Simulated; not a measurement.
# Ti2Ge2Pr, a composed functional: a self-consistent calculation at fixed positions

Program: an electronic-structure code (development build), plane waves with its own PAW datasets. The cell is a known structure type with other elements put in, at an estimated volume. It was generated, and needn't be a real material.

## Input

Lengths are in Å, energies in eV and positions fractional. Keys for the starting density, mixing and convergence are left out.

```yaml
crystal:
  lattice:
    - [0.0, 4.12926474, 0.0]
    - [4.12926474, 0.0, 0.0]
    - [2.06463237, 2.06463237, -5.31507027]
  atoms:
    - { symbol: Ti, position: [0.75, 0.25, 0.5] }
    - { symbol: Ti, position: [0.25, 0.75, 0.5] }
    - { symbol: Ge, position: [0.372, 0.372, 0.256] }
    - { symbol: Ge, position: [0.628, 0.628, 0.744] }
    - { symbol: Pr, position: [0.0, 0.0, 0.0] }
kpoints:
  mp_grid: { grid: [5, 5, 4], shift: [0.5, 0.5, 0.0] }
magnetization:
  spin_polarized: false
scf:
  occupations: { method: fermi_dirac, width: 0.011 }
  lower_state_search: standard
hamiltonian:
  pseudopotentials: { kind: paw }
  xc: { exchange: r2scan, correlation: pbesol }
basis:
  ecutwfc: 500
```

## Result

- Free energy: -20592.4384 eV per cell, -4118.4877 eV per atom (its zero depends on the PAW datasets)
- Energy extrapolated to zero smearing: -20592.4364 eV per cell
- Valence electrons: 65
- k-points at the start of the run: 51 (the crystal's symmetry wasn't imposed)
- Spin: not polarised

Electrons near each atom are the smooth valence density's integral over a sphere (radii in Å: Ti 1.40, Ge 1.40, Pr 1.40). The spheres may overlap, only waves up to 11 Å⁻¹ are summed, and the values aren't ionic charges.

| Atom | Electrons |
|---|---|
| Ti 1 | 11.23 |
| Ti 2 | 11.23 |
| Ge 3 | 13.53 |
| Ge 4 | 13.53 |
| Pr 5 | 10.48 |

Long-wave Fourier components of the smooth valence density, as its integral over the cell times exp(-iG·r), in electrons:

| h k l | d, Å | Re | Im |
|---|---|---|---|
| 0 0 1 | 5.315 | -11.5 | 0.00 |
| 0 1 0 | 3.849 | -7.80 | 0.00 |
| 0 1 1 | 3.849 | -7.80 | 0.00 |
| 1 0 0 | 3.849 | -7.82 | 0.00 |
| 1 0 1 | 3.849 | -7.82 | 0.00 |
| 1 1 1 | 2.920 | 10.3 | 0.00 |
| 1 -1 0 | 2.920 | 10.3 | 0.00 |
| 0 1 2 | 2.689 | 18.3 | 0.00 |
| 0 1 -1 | 2.689 | 18.3 | 0.00 |
| 1 0 2 | 2.689 | 18.3 | 0.00 |
| 1 0 -1 | 2.689 | 18.3 | 0.00 |
| 0 0 2 | 2.658 | -0.44 | 0.00 |
| 1 1 0 | 2.559 | 16.2 | 0.00 |
| 1 1 2 | 2.559 | 16.2 | 0.00 |

This state isn't known to be the ground state.
